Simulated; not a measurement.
# S3Gd, a composed functional: a self-consistent calculation at fixed positions

Program: an electronic-structure code (development build), plane waves with its own PAW datasets. The cell is a known structure type with other elements put in, at an estimated volume. It was generated, and needn't be a real material.

## Input

Lengths are in Å, energies in eV and positions fractional. Keys for the starting density, mixing and convergence are left out.

```yaml
crystal:
  lattice:
    - [4.41758258, 0.0, 0.0]
    - [0.0, 4.41758258, 0.0]
    - [0.0, 0.0, 4.41758258]
  atoms:
    - { symbol: S, position: [0.0, 0.5, 0.5] }
    - { symbol: S, position: [0.5, 0.0, 0.5] }
    - { symbol: S, position: [0.5, 0.5, 0.0] }
    - { symbol: Gd, position: [0.0, 0.0, 0.0] }
kpoints:
  mp_grid: { grid: [4, 4, 4], shift: [0.5, 0.5, 0.5] }
magnetization:
  spin_polarized: false
scf:
  occupations: { method: fermi_dirac }
  lower_state_search: "off"
hamiltonian:
  pseudopotentials: { kind: paw }
  xc: { exchange: { slater: 0.4, rpw86: 0.6 }, correlation: pbesol }
basis:
  ecutwfc: 420
```

## Result

- Free energy: -11947.6947 eV per cell, -2986.9237 eV per atom (its zero depends on the PAW datasets)
- Energy extrapolated to zero smearing: -11947.2557 eV per cell
- Valence electrons: 36
- k-points at the start of the run: 4
- Spin: not polarised

Electrons near each atom are the smooth valence density's integral over a sphere (radii in Å: S 1.32, Gd 1.40). The spheres may overlap, only waves up to 11 Å⁻¹ are summed, and the values aren't ionic charges.

| Atom | Electrons |
|---|---|
| S 1 | 5.01 |
| S 2 | 5.01 |
| S 3 | 5.01 |
| Gd 4 | 15.67 |

Long-wave Fourier components of the smooth valence density, as its integral over the cell times exp(-iG·r), in electrons:

| h k l | d, Å | Re | Im |
|---|---|---|---|
| 0 0 1 | 4.418 | 9.39 | 0.00 |
| 0 1 0 | 4.418 | 9.39 | 0.00 |
| 1 0 0 | 4.418 | 9.39 | 0.00 |
| 0 1 1 | 3.124 | 8.03 | 0.00 |
| 0 1 -1 | 3.124 | 8.03 | 0.00 |
| 1 0 1 | 3.124 | 8.03 | 0.00 |
| 1 0 -1 | 3.124 | 8.03 | 0.00 |
| 1 1 0 | 3.124 | 8.03 | 0.00 |
| 1 -1 0 | 3.124 | 8.03 | 0.00 |
| 1 1 1 | 2.550 | 14.5 | 0.00 |
| 1 1 -1 | 2.550 | 14.5 | 0.00 |
| 1 -1 1 | 2.550 | 14.5 | 0.00 |
| 1 -1 -1 | 2.550 | 14.5 | 0.00 |
| 0 0 2 | 2.209 | 11.1 | 0.00 |

This state isn't known to be the ground state.
